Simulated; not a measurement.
# MoSe, PBE: a self-consistent calculation at fixed positions

Program: an electronic-structure code (development build), plane waves with its own PAW datasets. The cell is a known structure type with other elements put in, at an estimated volume. It was generated, and needn't be a real material.

## Input

Lengths are in Å, energies in eV and positions fractional. Keys for the starting density, mixing and convergence are left out.

```yaml
crystal:
  lattice:
    - [0.0, 2.780755, 2.780755]
    - [2.780755, 0.0, 2.780755]
    - [2.780755, 2.780755, 0.0]
  atoms:
    - { symbol: Mo, position: [0.0, 0.0, 0.0] }
    - { symbol: Se, position: [0.5, 0.5, 0.5] }
kpoints:
  mp_grid: { grid: [6, 6, 6], shift: [0.0, 0.0, 0.0] }
magnetization:
  spin_polarized: false
scf:
  occupations: { method: fermi_dirac }
  lower_state_search: "off"
hamiltonian:
  pseudopotentials: { kind: paw }
  xc: pbe
basis:
  ecutwfc: 420
```

## Result

- Free energy: -10423.5447 eV per cell, -5211.7724 eV per atom (its zero depends on the PAW datasets)
- Energy extrapolated to zero smearing: -10423.4717 eV per cell
- Valence electrons: 30
- k-points at the start of the run: 16
- Spin: not polarised

Electrons near each atom are the smooth valence density's integral over a sphere (radii in Å: Mo 1.40, Se 1.40). The spheres may overlap, only waves up to 11 Å⁻¹ are summed, and the values aren't ionic charges.

| Atom | Electrons |
|---|---|
| Mo 1 | 12.28 |
| Se 2 | 15.06 |

Long-wave Fourier components of the smooth valence density, as its integral over the cell times exp(-iG·r), in electrons:

| h k l | d, Å | Re | Im |
|---|---|---|---|
| 0 0 1 | 3.211 | -3.10 | 0.00 |
| 0 1 0 | 3.211 | -3.10 | 0.00 |
| 1 0 0 | 3.211 | -3.10 | 0.00 |
| 1 1 1 | 3.211 | -3.10 | 0.00 |
| 0 1 1 | 2.781 | 17.3 | 0.00 |
| 1 0 1 | 2.781 | 17.3 | 0.00 |
| 1 1 0 | 2.781 | 17.3 | 0.00 |
| 0 1 -1 | 1.966 | 11.9 | 0.00 |
| 1 0 -1 | 1.966 | 11.9 | 0.00 |
| 1 1 2 | 1.966 | 11.9 | 0.00 |
| 1 2 1 | 1.966 | 11.9 | 0.00 |
| 1 -1 0 | 1.966 | 11.9 | 0.00 |
| 2 1 1 | 1.966 | 11.9 | 0.00 |
| 0 1 2 | 1.677 | -3.37 | 0.00 |

This state isn't known to be the ground state.
